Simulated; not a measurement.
# Cd2N4Br4Cl, r2SCAN: a self-consistent calculation at fixed positions

Program: an electronic-structure code (development build), plane waves with its own PAW datasets. The cell is a crystal's, with a point defect. It was generated, and needn't be a real material.

## Input

Lengths are in Å, energies in eV and positions fractional. Keys for the starting density, mixing and convergence are left out.

```yaml
crystal:
  lattice:
    - [4.387901, 4.407784, -0.115271]
    - [4.486565, -4.395086, -4.390454]
    - [-4.331536, 4.462781, -4.300053]
  atoms:
    - { symbol: Cd, position: [0.994723, 0.005087, 0.994559] }
    - { symbol: Cd, position: [0.995317, 0.49159, 0.502523] }
    - { symbol: "N", position: [0.258069, 0.870673, 0.130521] }
    - { symbol: "N", position: [0.258271, 0.374966, 0.615623] }
    - { symbol: "N", position: [0.740691, 0.626025, 0.376765] }
    - { symbol: "N", position: [0.757032, 0.119663, 0.864947] }
    - { symbol: Br, position: [0.23131, 0.381983, 0.148929] }
    - { symbol: Br, position: [0.224238, 0.866188, 0.624869] }
    - { symbol: Br, position: [0.770954, 0.137435, 0.369545] }
    - { symbol: Br, position: [0.777826, 0.631547, 0.860975] }
    - { symbol: Cl, position: [0.518881, 0.346259, 0.785098] }
kpoints:
  mp_grid: { grid: [3, 3, 3], shift: [0.5, 0.5, 0.5] }
magnetization:
  spin_polarized: false
scf:
  occupations: { method: fermi_dirac, width: 0.0623 }
  lower_state_search: "off"
hamiltonian:
  pseudopotentials: { kind: paw }
  xc: r2scan
basis:
  ecutwfc: 500
```

## Result

- Free energy: -30306.6707 eV per cell, -2755.1519 eV per atom (its zero depends on the PAW datasets)
- Energy extrapolated to zero smearing: -30306.4518 eV per cell
- Valence electrons: 95
- k-points at the start of the run: 14
- Spin: not polarised

Electrons near each atom are the smooth valence density's integral over a sphere (radii in Å: Cd 1.40, N 1.02, Br 1.40, Cl 1.28). The spheres may overlap, only waves up to 11 Å⁻¹ are summed, and the values aren't ionic charges.

| Atom | Electrons |
|---|---|
| Cd 1 | 18.59 |
| Cd 2 | 18.59 |
| N 3 | 4.09 |
| N 4 | 4.24 |
| N 5 | 4.11 |
| N 6 | 4.21 |
| Br 7 | 5.89 |
| Br 8 | 5.87 |
| Br 9 | 5.90 |
| Br 10 | 5.91 |
| Cl 11 | 5.88 |

Long-wave Fourier components of the smooth valence density, as its integral over the cell times exp(-iG·r), in electrons:

| h k l | d, Å | Re | Im |
|---|---|---|---|
| 0 1 0 | 7.181 | -3.93 | -6.07 |
| 0 0 1 | 7.084 | -0.23 | 6.30 |
| 0 1 -1 | 6.249 | 32.2 | 2.10 |
| 1 0 0 | 6.216 | 32.5 | 1.73 |
| 1 1 0 | 4.765 | 4.13 | 3.01 |
| 1 0 1 | 4.750 | -2.62 | -2.92 |
| 1 -1 0 | 4.637 | 2.13 | -2.45 |
| 1 0 -1 | 4.599 | 0.82 | 3.96 |
| 1 -1 1 | 4.418 | 39.1 | 2.78 |
| 1 1 -1 | 4.396 | 34.8 | -1.26 |
| 0 1 1 | 4.343 | 33.3 | -1.72 |
| 0 2 -1 | 3.778 | 3.48 | -1.35 |
| 0 1 -2 | 3.735 | 0.39 | 1.43 |
| 1 1 1 | 3.623 | 25.0 | 4.86 |

This state isn't known to be the ground state.
